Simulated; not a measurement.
# Tb2Ge4Co4, PBE: a self-consistent calculation at fixed positions

Program: an electronic-structure code (development build), plane waves with its own PAW datasets. The cell matches entry 1006161 of the Crystallography Open Database, at 0.961 times its volume per atom.

## Input

Lengths are in Å, energies in eV and positions fractional. Keys for the starting density, mixing and convergence are left out.

```yaml
crystal:
  lattice:
    - [-1.96349507, 1.96349507, 4.9854714]
    - [1.96349507, -1.96349507, 4.9854714]
    - [3.92699014, 3.92699014, -9.97094279]
  atoms:
    - { symbol: Tb, position: [0.0, 0.0, 0.0], spin: 6.0 }
    - { symbol: Tb, position: [0.0, 0.0, 0.5], spin: -6.0 }
    - { symbol: Ge, position: [0.3725, 0.3725, 0.0] }
    - { symbol: Ge, position: [0.3725, 0.3725, 0.5] }
    - { symbol: Ge, position: [0.6275, 0.6275, 0.0] }
    - { symbol: Ge, position: [0.6275, 0.6275, 0.5] }
    - { symbol: Co, position: [0.75, 0.25, 0.25], spin: 3.0 }
    - { symbol: Co, position: [0.75, 0.25, 0.75], spin: -3.0 }
    - { symbol: Co, position: [0.25, 0.75, 0.25], spin: 3.0 }
    - { symbol: Co, position: [0.25, 0.75, 0.75], spin: -3.0 }
kpoints:
  mp_grid: { grid: [5, 5, 3], shift: [0.0, 0.0, 0.0] }
magnetization:
  spin_polarized: true
scf:
  occupations: { method: cold, width: 0.0139 }
hamiltonian:
  pseudopotentials: { kind: paw }
  xc: pbe
basis:
  ecutwfc: 420
```

## Result

- Free energy: -57577.7835 eV per cell, -5757.7783 eV per atom (its zero depends on the PAW datasets)
- Energy extrapolated to zero smearing: -57577.7836 eV per cell
- Valence electrons: 162
- k-points at the start of the run: 38 (the crystal's symmetry wasn't imposed)
- Spin: collinear
- Total spin moment of the cell: about 0.0 μB

Electrons near each atom are the smooth valence density's integral over a sphere (radii in Å: Tb 1.40, Ge 1.40, Co 1.39). The spheres may overlap, only waves up to 11 Å⁻¹ are summed, and the values aren't ionic charges. The spin moments are the program's own, from other spheres that don't overlap.

| Atom | Electrons | Spin moment, μB |
|---|---|---|
| Tb 1 | 16.84 | 5.88 |
| Tb 2 | 16.84 | -5.88 |
| Ge 3 | 13.45 | 0.00 |
| Ge 4 | 13.45 | 0.00 |
| Ge 5 | 13.45 | 0.00 |
| Ge 6 | 13.45 | 0.00 |
| Co 7 | 16.97 | 0.00 |
| Co 8 | 16.97 | 0.00 |
| Co 9 | 16.97 | 0.00 |
| Co 10 | 16.97 | 0.00 |

Long-wave Fourier components of the smooth valence density, as its integral over the cell times exp(-iG·r), in electrons:

| h k l | d, Å | Re | Im |
|---|---|---|---|
| 1 1 -2 | 4.986 | -31.3 | 0.00 |
| 0 1 0 | 3.654 | -3.41 | 0.00 |
| 1 0 0 | 3.654 | -3.41 | 0.00 |
| 1 0 -2 | 3.654 | -3.41 | 0.00 |
| 0 1 -2 | 3.654 | -3.41 | 0.00 |
| 0 0 2 | 2.777 | 10.0 | 0.00 |
| 1 -1 0 | 2.777 | 10.0 | 0.00 |
| 2 1 -2 | 2.537 | 45.7 | 0.00 |
| 1 2 -2 | 2.537 | 45.7 | 0.00 |
| 2 1 -4 | 2.537 | 45.7 | 0.00 |
| 1 2 -4 | 2.537 | 45.7 | 0.00 |
| 2 2 -4 | 2.493 | 30.1 | 0.00 |
| 1 1 0 | 2.426 | 62.3 | 0.00 |
| 2 0 -2 | 2.426 | 62.3 | 0.00 |

This state isn't known to be the ground state. An open f shell has many self-consistent states, and a run often ends in a higher one.
